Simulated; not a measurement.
# CdAgCs2Br6, a composed functional: a self-consistent calculation at fixed positions

Program: an electronic-structure code (development build), plane waves with its own PAW datasets. The cell is a known structure type with other elements put in, then strained and with its atoms displaced. It was generated, and needn't be a real material.

## Input

Lengths are in Å, energies in eV and positions fractional. Keys for the starting density, mixing and convergence are left out.

```yaml
crystal:
  lattice:
    - [-0.052392, 5.471284, 5.614682]
    - [5.561505, -0.06648, 5.62877]
    - [5.605755, 5.529621, -0.11073]
  atoms:
    - { symbol: Cd, position: [0.973466, 0.032887, 0.966407] }
    - { symbol: Ag, position: [0.507084, 0.527705, 0.467624] }
    - { symbol: Cs, position: [0.792528, 0.719953, 0.753526] }
    - { symbol: Cs, position: [0.222993, 0.29176, 0.275786] }
    - { symbol: Br, position: [0.753882, 0.739646, 0.261921] }
    - { symbol: Br, position: [0.252766, 0.248898, 0.769204] }
    - { symbol: Br, position: [0.193241, 0.719433, 0.792892] }
    - { symbol: Br, position: [0.705268, 0.276502, 0.26551] }
    - { symbol: Br, position: [0.802269, 0.197634, 0.70683] }
    - { symbol: Br, position: [0.278428, 0.731717, 0.234693] }
kpoints:
  mp_grid: { grid: [3, 3, 3], shift: [0.5, 0.5, 0.5] }
magnetization:
  spin_polarized: false
scf:
  occupations: { method: gaussian, width: 0.0408 }
  lower_state_search: "off"
hamiltonian:
  pseudopotentials: { kind: paw }
  xc: { exchange: r2scan, correlation: pbesol }
basis:
  ecutwfc: 500
```

## Result

- Free energy: -44087.8079 eV per cell, -4408.7808 eV per atom (its zero depends on the PAW datasets)
- Energy extrapolated to zero smearing: -44087.8068 eV per cell
- Valence electrons: 99
- k-points at the start of the run: 14
- Spin: not polarised

Electrons near each atom are the smooth valence density's integral over a sphere (radii in Å: Cd 1.40, Ag 1.40, Cs 1.40, Br 1.40). The spheres may overlap, only waves up to 11 Å⁻¹ are summed, and the values aren't ionic charges.

| Atom | Electrons |
|---|---|
| Cd 1 | 18.54 |
| Ag 2 | 17.90 |
| Cs 3 | 6.69 |
| Cs 4 | 6.69 |
| Br 5 | 6.12 |
| Br 6 | 6.08 |
| Br 7 | 6.10 |
| Br 8 | 6.11 |
| Br 9 | 6.18 |
| Br 10 | 6.09 |

Long-wave Fourier components of the smooth valence density, as its integral over the cell times exp(-iG·r), in electrons:

| h k l | d, Å | Re | Im |
|---|---|---|---|
| 0 0 1 | 6.554 | 0.11 | 0.01 |
| 0 1 0 | 6.487 | -3.54 | -0.35 |
| 1 0 0 | 6.464 | 4.87 | 3.43 |
| 1 1 1 | 6.385 | -1.87 | 2.70 |
| 1 1 0 | 5.675 | 31.2 | -0.21 |
| 0 1 1 | 5.609 | 32.1 | 7.59 |
| 1 0 1 | 5.533 | 31.0 | 11.7 |
| 1 0 -1 | 4.024 | 30.3 | -12.4 |
| 0 1 -1 | 4.007 | 28.0 | -11.2 |
| 1 2 1 | 3.956 | 29.6 | -3.09 |
| 1 -1 0 | 3.942 | 30.2 | 8.29 |
| 1 1 2 | 3.936 | 29.4 | 2.21 |
| 2 1 1 | 3.918 | 28.5 | 7.73 |
| 1 1 -1 | 3.448 | 3.50 | 3.12 |

This state isn't known to be the ground state.
